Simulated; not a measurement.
# Sr2GaTaO6, r2SCAN: a self-consistent calculation at fixed positions

Program: an electronic-structure code (development build), plane waves with its own PAW datasets. The cell is strained, with displaced atoms. It was generated, and needn't be a real material.

## Input

Lengths are in Å, energies in eV and positions fractional. Keys for the starting density, mixing and convergence are left out.

```yaml
crystal:
  lattice:
    - [0.003144, 5.533075, -0.011899]
    - [5.474498, 0.003144, 0.008505]
    - [2.7328, 2.776534, -3.849142]
  atoms:
    - { symbol: Sr, position: [0.749863, 0.256149, 0.504647] }
    - { symbol: Sr, position: [0.244626, 0.746196, 0.504818] }
    - { symbol: Ga, position: [0.997564, 0.009386, 0.98713] }
    - { symbol: Ta, position: [0.50488, 0.503194, 0.999495] }
    - { symbol: O, position: [0.262078, 0.260635, 0.48965] }
    - { symbol: O, position: [0.757774, 0.75254, 0.495439] }
    - { symbol: O, position: [0.23007, 0.262547, 0.005916] }
    - { symbol: O, position: [0.258348, 0.769551, 0.99653] }
    - { symbol: O, position: [0.752065, 0.73848, 0.011712] }
    - { symbol: O, position: [0.750397, 0.240601, 0.98359] }
kpoints:
  mp_grid: { grid: [4, 4, 5], shift: [0.5, 0.0, 0.0] }
magnetization:
  spin_polarized: false
scf:
  occupations: { method: gaussian, width: 0.1667 }
  lower_state_search: "off"
hamiltonian:
  pseudopotentials: { kind: paw }
  xc: r2scan
basis:
  ecutwfc: 500
```

## Result

- Free energy: -24270.8211 eV per cell, -2427.0821 eV per atom (its zero depends on the PAW datasets)
- Energy extrapolated to zero smearing: -24270.8211 eV per cell
- Valence electrons: 82
- k-points at the start of the run: 40
- Spin: not polarised

Electrons near each atom are the smooth valence density's integral over a sphere (radii in Å: Sr 1.40, Ga 1.40, Ta 1.40, O 0.95). The spheres may overlap, only waves up to 11 Å⁻¹ are summed, and the values aren't ionic charges.

| Atom | Electrons |
|---|---|
| Sr 1 | 8.06 |
| Sr 2 | 8.06 |
| Ga 3 | 13.43 |
| Ta 4 | 12.27 |
| O 5 | 5.88 |
| O 6 | 5.84 |
| O 7 | 5.82 |
| O 8 | 5.82 |
| O 9 | 5.86 |
| O 10 | 5.86 |

Long-wave Fourier components of the smooth valence density, as its integral over the cell times exp(-iG·r), in electrons:

| h k l | d, Å | Re | Im |
|---|---|---|---|
| 1 0 1 | 4.502 | 1.47 | 1.17 |
| 1 0 0 | 4.483 | 2.12 | 0.48 |
| 0 1 0 | 4.467 | 1.02 | -0.45 |
| 0 1 1 | 4.454 | 2.86 | 0.42 |
| 1 1 1 | 3.894 | 16.4 | -0.31 |
| 1 -1 0 | 3.889 | 16.4 | 0.71 |
| 0 0 1 | 3.847 | 16.5 | 0.78 |
| 2 0 1 | 2.767 | 14.2 | -0.57 |
| 1 -1 1 | 2.743 | 13.8 | 0.48 |
| 1 1 2 | 2.738 | 13.7 | 1.48 |
| 0 2 1 | 2.737 | 14.3 | -0.67 |
| 1 1 0 | 2.736 | 13.9 | -0.66 |
| 1 -1 -1 | 2.728 | 13.9 | 2.37 |
| 2 1 2 | 2.354 | 1.27 | 1.34 |

This state isn't known to be the ground state.
